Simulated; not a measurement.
# B4Ru2, a composed functional: a self-consistent calculation at fixed positions

Program: an electronic-structure code (development build), plane waves with its own PAW datasets. The cell is a slab in vacuum. It was generated, and needn't be a real material.

## Input

Lengths are in Å, energies in eV and positions fractional. Keys for the starting density, mixing and convergence are left out.

```yaml
crystal:
  lattice:
    - [4.63622, 0.0, 0.0]
    - [-0.086526, 2.770683, 0.0]
    - [0.0, 0.0, 14.187739]
  atoms:
    - { symbol: B, position: [0.072133, 0.244967, 0.037145] }
    - { symbol: B, position: [0.45303, 0.258817, 0.036867] }
    - { symbol: B, position: [0.57033, 0.759306, 0.243113] }
    - { symbol: B, position: [0.951936, 0.732889, 0.241662] }
    - { symbol: Ru, position: [0.253695, 0.258678, 0.180755] }
    - { symbol: Ru, position: [0.746403, 0.759003, 0.098628] }
kpoints:
  mp_grid: { grid: [4, 6, 1], shift: [0.0, 0.5, 0.0] }
magnetization:
  spin_polarized: false
scf:
  occupations: { method: cold, width: 0.1908 }
  lower_state_search: "off"
hamiltonian:
  pseudopotentials: { kind: paw }
  xc: { exchange: r2scan, correlation: pbe }
basis:
  ecutwfc: 500
```

## Result

- Free energy: -12402.3993 eV per cell, -2067.0665 eV per atom (its zero depends on the PAW datasets)
- Energy extrapolated to zero smearing: -12402.3894 eV per cell
- Valence electrons: 44
- k-points at the start of the run: 12
- Spin: not polarised

Electrons near each atom are the smooth valence density's integral over a sphere (radii in Å: B 1.15, Ru 1.40). The spheres may overlap, only waves up to 11 Å⁻¹ are summed, and the values aren't ionic charges.

| Atom | Electrons |
|---|---|
| B 1 | 2.77 |
| B 2 | 2.88 |
| B 3 | 2.79 |
| B 4 | 2.84 |
| Ru 5 | 15.60 |
| Ru 6 | 15.60 |

Long-wave Fourier components of the smooth valence density, as its integral over the cell times exp(-iG·r), in electrons:

| h k l | d, Å | Re | Im |
|---|---|---|---|
| 0 0 1 | 14.188 | 25.1 | -30.3 |
| 0 0 2 | 7.094 | -5.13 | -27.5 |
| 0 0 3 | 4.729 | -13.4 | -7.46 |
| 1 0 0 | 4.634 | -0.61 | -0.01 |
| 1 0 1 | 4.405 | -3.35 | 3.81 |
| 1 0 -1 | 4.405 | 2.43 | 3.12 |
| 1 0 2 | 3.880 | 1.50 | 9.20 |
| 1 0 -2 | 3.880 | -1.75 | 8.26 |
| 0 0 4 | 3.547 | -5.34 | 2.06 |
| 1 0 3 | 3.310 | 11.1 | 6.42 |
| 1 0 -3 | 3.310 | -10.8 | 5.78 |
| 0 0 5 | 2.837 | -0.06 | 0.19 |
| 1 0 4 | 2.817 | 13.9 | -5.23 |
| 1 0 -4 | 2.817 | -13.4 | -5.35 |

This state isn't known to be the ground state.
